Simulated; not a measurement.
# FeO3Ba, PBE: a self-consistent calculation at fixed positions

Program: an electronic-structure code (development build), plane waves with its own PAW datasets. The cell is a slab in vacuum. It was generated, and needn't be a real material.

## Input

Lengths are in Å, energies in eV and positions fractional. Keys for the starting density, mixing and convergence are left out.

```yaml
crystal:
  lattice:
    - [4.216476, 0.0, 0.0]
    - [0.164739, -3.987418, 0.0]
    - [0.0, 0.0, 11.802542]
  atoms:
    - { symbol: Fe, position: [0.478565, 0.49537, 0.256039] }
    - { symbol: O, position: [0.488208, 0.998801, 0.251247] }
    - { symbol: O, position: [0.00318, 0.488811, 0.251208] }
    - { symbol: O, position: [0.508032, 0.501128, 0.091733] }
    - { symbol: Ba, position: [0.991024, 0.976107, 0.086116] }
kpoints:
  mp_grid: { grid: [4, 5, 1], shift: [0.0, 0.5, 0.0] }
magnetization:
  spin_polarized: true
scf:
  occupations: { method: fermi_dirac, width: 0.0771 }
hamiltonian:
  pseudopotentials: { kind: paw }
  xc: pbe
basis:
  ecutwfc: 420
```

## Result

- Free energy: -12132.1843 eV per cell, -2426.4369 eV per atom (its zero depends on the PAW datasets)
- Energy extrapolated to zero smearing: -12132.1659 eV per cell
- Valence electrons: 44
- k-points at the start of the run: 11
- Spin: collinear
- Total spin moment of the cell: about 4.1 μB

Electrons near each atom are the smooth valence density's integral over a sphere (radii in Å: Fe 1.40, O 0.95, Ba 1.40). The spheres may overlap, only waves up to 11 Å⁻¹ are summed, and the values aren't ionic charges. The spin moments are the program's own, from other spheres that don't overlap.

| Atom | Electrons | Spin moment, μB |
|---|---|---|
| Fe 1 | 15.59 | 3.07 |
| O 2 | 5.54 | 0.22 |
| O 3 | 5.50 | 0.18 |
| O 4 | 5.54 | 0.19 |
| Ba 5 | 7.35 | 0.01 |

Long-wave Fourier components of the smooth valence density, as its integral over the cell times exp(-iG·r), in electrons:

| h k l | d, Å | Re | Im |
|---|---|---|---|
| 0 0 1 | 11.803 | 12.1 | -35.5 |
| 0 0 2 | 5.901 | -19.8 | -10.5 |
| 1 0 0 | 4.213 | -12.6 | -1.67 |
| 0 1 0 | 3.987 | -12.7 | 0.12 |
| 1 0 1 | 3.968 | -1.52 | 13.1 |
| 1 0 -1 | 3.968 | 2.29 | -12.1 |
| 0 0 3 | 3.934 | 0.64 | 12.4 |
| 0 1 1 | 3.778 | -0.08 | 13.3 |
| 0 1 -1 | 3.778 | 0.48 | -11.9 |
| 1 0 2 | 3.429 | 12.3 | 2.15 |
| 1 0 -2 | 3.429 | 11.2 | 2.42 |
| 0 1 2 | 3.304 | 12.2 | 0.98 |
| 0 1 -2 | 3.304 | 11.0 | 0.90 |
| 1 1 0 | 2.958 | 9.80 | 1.67 |

This state isn't known to be the ground state.
